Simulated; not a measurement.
# Ir4Ge4Ce2, r2SCAN +U: a self-consistent calculation at fixed positions

Program: an electronic-structure code (development build), plane waves with its own PAW datasets. The cell is strained, with displaced atoms. It was generated, and needn't be a real material.

## Input

Lengths are in Å, energies in eV and positions fractional. Keys for the starting density, mixing and convergence are left out.

```yaml
crystal:
  lattice:
    - [4.394342, 0.060614, -0.039167]
    - [0.060614, 4.228107, 0.073201]
    - [-0.093206, 0.174198, 9.851556]
  symmetry: { detect: false, time_reversal: true }
  atoms:
    - { symbol: Ir, position: [0.006144, 0.976132, 0.995169] }
    - { symbol: Ir, position: [0.478537, 0.492614, 0.008504] }
    - { symbol: Ge, position: [0.994428, 0.500324, 0.867009] }
    - { symbol: Ge, position: [0.490054, 0.994512, 0.146594] }
    - { symbol: Ce, position: [0.006501, 0.522913, 0.269754] }
    - { symbol: Ce, position: [0.498314, 0.020741, 0.726158] }
    - { symbol: Ge, position: [0.99061, 0.011221, 0.505137] }
    - { symbol: Ge, position: [0.498867, 0.508613, 0.509351] }
    - { symbol: Ir, position: [0.001318, 0.514092, 0.633209] }
    - { symbol: Ir, position: [0.489086, 0.993952, 0.365439] }
kpoints:
  mp_grid: { grid: [4, 4, 2], shift: [0.0, 0.5, 0.0] }
magnetization:
  spin_polarized: false
scf:
  occupations: { method: methfessel_paxton, width: 0.0258 }
hamiltonian:
  pseudopotentials: { kind: paw }
  xc: r2scan
  hubbard:
    projectors: all-electron-ortho-atomic
    sites: [{ species: Ce, l: f, u: 3.91, j: 0.6 }]
basis:
  ecutwfc: 500
```

## Result

- Free energy: -78189.9393 eV per cell, -7818.9939 eV per atom (its zero depends on the PAW datasets)
- Energy extrapolated to zero smearing: -78189.9395 eV per cell
- Valence electrons: 148
- k-points at the start of the run: 16
- Spin: not polarised

Electrons near each atom are the smooth valence density's integral over a sphere (radii in Å: Ir 1.40, Ge 1.40, Ce 1.40). The spheres may overlap, only waves up to 11 Å⁻¹ are summed, and the values aren't ionic charges.

| Atom | Electrons |
|---|---|
| Ir 1 | 16.01 |
| Ir 2 | 16.01 |
| Ge 3 | 13.58 |
| Ge 4 | 13.72 |
| Ce 5 | 9.24 |
| Ce 6 | 9.24 |
| Ge 7 | 13.39 |
| Ge 8 | 13.41 |
| Ir 9 | 16.43 |
| Ir 10 | 16.45 |

Eigenvalues of the Hubbard occupation matrices (for one spin):

- Ce 5 4f: 0.01 0.02 0.03 0.04 0.04 0.05 0.24
- Ce 6 4f: 0.01 0.02 0.02 0.04 0.04 0.06 0.24

Long-wave Fourier components of the smooth valence density, as its integral over the cell times exp(-iG·r), in electrons:

| h k l | d, Å | Re | Im |
|---|---|---|---|
| 0 0 1 | 9.846 | -1.91 | -0.01 |
| 0 0 2 | 4.923 | 28.3 | -2.86 |
| 1 0 0 | 4.392 | 0.12 | -3.40 |
| 0 1 0 | 4.225 | -0.09 | 3.29 |
| 1 0 -1 | 4.040 | 2.67 | -25.6 |
| 1 0 1 | 3.983 | -0.77 | 21.2 |
| 0 1 1 | 3.933 | 0.56 | -21.2 |
| 0 1 -1 | 3.834 | -2.41 | 22.5 |
| 1 0 -2 | 3.309 | 2.38 | -4.29 |
| 0 0 3 | 3.282 | 5.85 | 4.71 |
| 0 1 2 | 3.264 | -1.54 | 1.89 |
| 1 0 2 | 3.247 | 1.60 | 2.65 |
| 0 1 -2 | 3.151 | -2.17 | -0.47 |
| 1 1 0 | 3.089 | -9.30 | 2.51 |

This state isn't known to be the ground state.
